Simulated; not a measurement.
# PCuLu, LDA: a self-consistent calculation at fixed positions

Program: an electronic-structure code (development build), plane waves with its own PAW datasets. The cell is a known structure type with other elements put in, at an estimated volume. It was generated, and needn't be a real material.

## Input

Lengths are in Å, energies in eV and positions fractional. Keys for the starting density, mixing and convergence are left out.

```yaml
crystal:
  lattice:
    - [1.936343, 3.353843, 0.0]
    - [-1.936343, 3.353843, 0.0]
    - [0.0, 0.0, 6.279479]
  atoms:
    - { symbol: P, position: [0.3333, 0.3334, 0.226] }
    - { symbol: Cu, position: [0.3333, 0.3334, 0.631] }
    - { symbol: Lu, position: [0.0, 0.0, 0.0] }
kpoints:
  mp_grid: { grid: [5, 5, 3], shift: [0.0, 0.0, 0.5] }
magnetization:
  spin_polarized: false
scf:
  occupations: { method: fermi_dirac, width: 0.0654 }
  lower_state_search: "off"
hamiltonian:
  pseudopotentials: { kind: paw }
  xc: lda
basis:
  ecutwfc: 420
```

## Result

- Free energy: -21773.7936 eV per cell, -7257.9312 eV per atom (its zero depends on the PAW datasets)
- Energy extrapolated to zero smearing: -21773.7669 eV per cell
- Valence electrons: 49
- k-points at the start of the run: 24
- Spin: not polarised

Electrons near each atom are the smooth valence density's integral over a sphere (radii in Å: P 1.39, Cu 1.40, Lu 1.40). The spheres may overlap, only waves up to 11 Å⁻¹ are summed, and the values aren't ionic charges.

| Atom | Electrons |
|---|---|
| P 1 | 4.49 |
| Cu 2 | 18.09 |
| Lu 3 | 22.91 |

Long-wave Fourier components of the smooth valence density, as its integral over the cell times exp(-iG·r), in electrons:

| h k l | d, Å | Re | Im |
|---|---|---|---|
| 0 0 1 | 6.279 | 11.0 | 8.93 |
| 0 1 0 | 3.354 | 9.45 | -15.2 |
| 1 0 0 | 3.354 | 9.46 | -15.2 |
| 1 1 0 | 3.354 | 9.46 | 15.2 |
| 0 0 2 | 3.140 | 14.6 | -15.5 |
| 0 1 1 | 2.958 | 29.5 | 3.68 |
| 0 1 -1 | 2.958 | 14.0 | 12.6 |
| 1 0 1 | 2.958 | 29.5 | 3.69 |
| 1 0 -1 | 2.958 | 14.0 | 12.6 |
| 1 1 1 | 2.958 | 14.0 | -12.6 |
| 1 1 -1 | 2.958 | 29.5 | -3.69 |
| 0 1 2 | 2.292 | 4.07 | 7.82 |
| 0 1 -2 | 2.292 | 26.2 | -5.06 |
| 1 0 2 | 2.292 | 4.06 | 7.81 |

This state isn't known to be the ground state.
